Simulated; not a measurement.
# As4Os2, PBE: a self-consistent calculation at fixed positions

Program: an electronic-structure code (development build), plane waves with its own PAW datasets. The cell is a known structure type with other elements put in, at an estimated volume. It was generated, and needn't be a real material.

## Input

Lengths are in Å, energies in eV and positions fractional. Keys for the starting density, mixing and convergence are left out.

```yaml
crystal:
  lattice:
    - [5.413924, 0.0, 0.0]
    - [0.0, 6.092496, 0.0]
    - [0.0, 0.0, 2.926743]
  atoms:
    - { symbol: As, position: [0.18, 0.36, 0.0] }
    - { symbol: As, position: [0.82, 0.64, 0.0] }
    - { symbol: As, position: [0.68, 0.14, 0.5] }
    - { symbol: As, position: [0.32, 0.86, 0.5] }
    - { symbol: Os, position: [0.0, 0.0, 0.0] }
    - { symbol: Os, position: [0.5, 0.5, 0.5] }
kpoints:
  mp_grid: { grid: [4, 3, 6], shift: [0.5, 0.5, 0.0] }
magnetization:
  spin_polarized: false
scf:
  occupations: { method: fermi_dirac, width: 0.0103 }
  lower_state_search: "off"
hamiltonian:
  pseudopotentials: { kind: paw }
  xc: pbe
basis:
  ecutwfc: 420
```

## Result

- Free energy: -42194.3136 eV per cell, -7032.3856 eV per atom (its zero depends on the PAW datasets)
- Energy extrapolated to zero smearing: -42194.3136 eV per cell
- Valence electrons: 92
- k-points at the start of the run: 16
- Spin: not polarised

Electrons near each atom are the smooth valence density's integral over a sphere (radii in Å: As 1.40, Os 1.40). The spheres may overlap, only waves up to 11 Å⁻¹ are summed, and the values aren't ionic charges.

| Atom | Electrons |
|---|---|
| As 1 | 14.48 |
| As 2 | 14.48 |
| As 3 | 14.48 |
| As 4 | 14.48 |
| Os 5 | 15.36 |
| Os 6 | 15.36 |

Long-wave Fourier components of the smooth valence density, as its integral over the cell times exp(-iG·r), in electrons:

| h k l | d, Å | Re | Im |
|---|---|---|---|
| 1 1 0 | 4.047 | 10.4 | 0.00 |
| 1 -1 0 | 4.047 | 10.4 | 0.00 |
| 0 2 0 | 3.046 | 10.8 | 0.00 |
| 2 0 0 | 2.707 | -7.61 | 0.00 |
| 1 2 0 | 2.655 | 32.5 | 0.00 |
| 1 -2 0 | 2.655 | -32.5 | 0.00 |
| 0 1 1 | 2.638 | -7.58 | 0.00 |
| 0 1 -1 | 2.638 | -7.58 | 0.00 |
| 1 0 1 | 2.575 | 30.8 | 0.00 |
| 1 0 -1 | 2.575 | 30.8 | 0.00 |
| 2 1 0 | 2.474 | -20.7 | 0.00 |
| 2 -1 0 | 2.474 | 20.7 | 0.00 |
| 1 1 1 | 2.372 | -23.4 | 0.00 |
| 1 1 -1 | 2.372 | -23.4 | 0.00 |

This state isn't known to be the ground state.
